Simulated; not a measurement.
# Ir4B4Ba2, r2SCAN: a self-consistent calculation at fixed positions

Program: an electronic-structure code (development build), plane waves with its own PAW datasets. The cell is strained, with displaced atoms. It was generated, and needn't be a real material.

## Input

Lengths are in Å, energies in eV and positions fractional. Keys for the starting density, mixing and convergence are left out.

```yaml
crystal:
  lattice:
    - [-1.932947, 2.048787, 5.591124]
    - [3.884073, -0.014008, 0.011104]
    - [-0.028016, 7.849648, 0.109521]
  atoms:
    - { symbol: Ir, position: [0.525822, 0.250692, 0.624766] }
    - { symbol: Ir, position: [0.505715, 0.234886, 0.115833] }
    - { symbol: Ir, position: [0.503816, 0.754529, 0.89427] }
    - { symbol: Ir, position: [0.518147, 0.727628, 0.386496] }
    - { symbol: B, position: [0.746122, 0.44147, 0.333478] }
    - { symbol: B, position: [0.772923, 0.462175, 0.811336] }
    - { symbol: B, position: [0.221126, 0.611942, 0.20583] }
    - { symbol: B, position: [0.260233, 0.656946, 0.716221] }
    - { symbol: Ba, position: [0.980859, 0.958093, 0.013934] }
    - { symbol: Ba, position: [0.0262, 0.998386, 0.515986] }
kpoints:
  mp_grid: { grid: [3, 5, 3], shift: [0.5, 0.0, 0.5] }
magnetization:
  spin_polarized: false
scf:
  occupations: { method: fermi_dirac, width: 0.0357 }
  lower_state_search: "off"
hamiltonian:
  pseudopotentials: { kind: paw }
  xc: r2scan
basis:
  ecutwfc: 500
```

## Result

- Free energy: -60347.9911 eV per cell, -6034.7991 eV per atom (its zero depends on the PAW datasets)
- Energy extrapolated to zero smearing: -60347.9761 eV per cell
- Valence electrons: 100
- k-points at the start of the run: 23
- Spin: not polarised

Electrons near each atom are the smooth valence density's integral over a sphere (radii in Å: Ir 1.40, B 1.15, Ba 1.40). The spheres may overlap, only waves up to 11 Å⁻¹ are summed, and the values aren't ionic charges.

| Atom | Electrons |
|---|---|
| Ir 1 | 16.01 |
| Ir 2 | 15.96 |
| Ir 3 | 16.05 |
| Ir 4 | 16.07 |
| B 5 | 2.77 |
| B 6 | 2.56 |
| B 7 | 2.38 |
| B 8 | 2.48 |
| Ba 9 | 7.50 |
| Ba 10 | 7.48 |

Long-wave Fourier components of the smooth valence density, as its integral over the cell times exp(-iG·r), in electrons:

| h k l | d, Å | Re | Im |
|---|---|---|---|
| 0 0 1 | 7.337 | 0.92 | 0.35 |
| 1 0 0 | 5.568 | -42.9 | 4.58 |
| 1 0 1 | 5.470 | -1.11 | -0.78 |
| 1 0 -1 | 3.828 | -0.45 | -0.80 |
| 1 0 2 | 3.734 | -0.66 | -0.39 |
| 0 1 0 | 3.674 | 3.39 | 2.74 |
| 0 0 2 | 3.668 | 9.99 | -1.06 |
| 1 -1 0 | 3.661 | 4.92 | -2.75 |
| 1 -1 1 | 3.453 | -1.30 | -1.74 |
| 0 1 1 | 3.439 | 2.63 | 1.96 |
| 0 1 -1 | 3.150 | 1.59 | 0.46 |
| 1 -1 -1 | 3.123 | -2.56 | 2.62 |
| 2 0 1 | 2.978 | 1.13 | 4.66 |
| 2 0 0 | 2.784 | 36.9 | -6.39 |

This state isn't known to be the ground state.
